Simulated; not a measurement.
# B3N6LiSr4, r2SCAN: a self-consistent calculation at fixed positions

Program: an electronic-structure code (development build), plane waves with its own PAW datasets. The cell matches entry 8103449 of the Crystallography Open Database, at 1.024 times its volume per atom.

## Input

Lengths are in Å, energies in eV and positions fractional. Keys for the starting density, mixing and convergence are left out.

```yaml
crystal:
  lattice:
    - [-3.757413, 3.757413, 3.757413]
    - [3.757413, -3.757413, 3.757413]
    - [3.757413, 3.757413, -3.757413]
  atoms:
    - { symbol: B, position: [0.0, 0.5, 0.5] }
    - { symbol: B, position: [0.5, 0.0, 0.5] }
    - { symbol: B, position: [0.5, 0.5, 0.0] }
    - { symbol: "N", position: [0.0, 0.3179, 0.3179] }
    - { symbol: "N", position: [0.3179, 0.0, 0.3179] }
    - { symbol: "N", position: [0.0, 0.6821, 0.6821] }
    - { symbol: "N", position: [0.6821, 0.0, 0.6821] }
    - { symbol: "N", position: [0.3179, 0.3179, 0.0] }
    - { symbol: "N", position: [0.6821, 0.6821, 0.0] }
    - { symbol: Li, position: [0.0, 0.0, 0.0] }
    - { symbol: Sr, position: [0.5, 0.5, 0.5] }
    - { symbol: Sr, position: [0.5, 0.0, 0.0] }
    - { symbol: Sr, position: [0.0, 0.0, 0.5] }
    - { symbol: Sr, position: [0.0, 0.5, 0.0] }
kpoints:
  mp_grid: { grid: [4, 4, 4], shift: [0.5, 0.5, 0.5] }
magnetization:
  spin_polarized: false
scf:
  occupations: { method: gaussian, width: 0.0202 }
  lower_state_search: "off"
hamiltonian:
  pseudopotentials: { kind: paw }
  xc: r2scan
basis:
  ecutwfc: 500
```

## Result

- Free energy: -17221.9420 eV per cell, -1230.1387 eV per atom (its zero depends on the PAW datasets)
- Energy extrapolated to zero smearing: -17221.9420 eV per cell
- Valence electrons: 82
- k-points at the start of the run: 6
- Spin: not polarised

Electrons near each atom are the smooth valence density's integral over a sphere (radii in Å: B 1.15, N 1.02, Li 1.40, Sr 1.40). The spheres may overlap, only waves up to 11 Å⁻¹ are summed, and the values aren't ionic charges.

| Atom | Electrons |
|---|---|
| B 1 | 4.23 |
| B 2 | 4.23 |
| B 3 | 4.23 |
| N 4 | 5.07 |
| N 5 | 5.07 |
| N 6 | 5.07 |
| N 7 | 5.07 |
| N 8 | 5.07 |
| N 9 | 5.07 |
| Li 10 | 2.69 |
| Sr 11 | 8.06 |
| Sr 12 | 8.06 |
| Sr 13 | 8.06 |
| Sr 14 | 8.06 |

Long-wave Fourier components of the smooth valence density, as its integral over the cell times exp(-iG·r), in electrons:

| h k l | d, Å | Re | Im |
|---|---|---|---|
| 1 0 0 | 5.314 | 1.87 | 0.00 |
| 0 0 1 | 5.314 | 1.87 | 0.00 |
| 0 1 0 | 5.314 | 1.87 | 0.00 |
| 0 1 -1 | 5.314 | 1.87 | 0.00 |
| 1 0 -1 | 5.314 | 1.87 | 0.00 |
| 1 -1 0 | 5.314 | 1.87 | 0.00 |
| 1 1 -1 | 3.757 | -5.21 | 0.00 |
| 1 -1 1 | 3.757 | -5.21 | 0.00 |
| 1 -1 -1 | 3.757 | -5.21 | 0.00 |
| 1 1 0 | 3.068 | -10.3 | 0.00 |
| 0 1 1 | 3.068 | -10.3 | 0.00 |
| 0 1 -2 | 3.068 | -10.3 | 0.00 |
| 0 2 -1 | 3.068 | -10.3 | 0.00 |
| 1 0 1 | 3.068 | -10.3 | 0.00 |

This state isn't known to be the ground state.
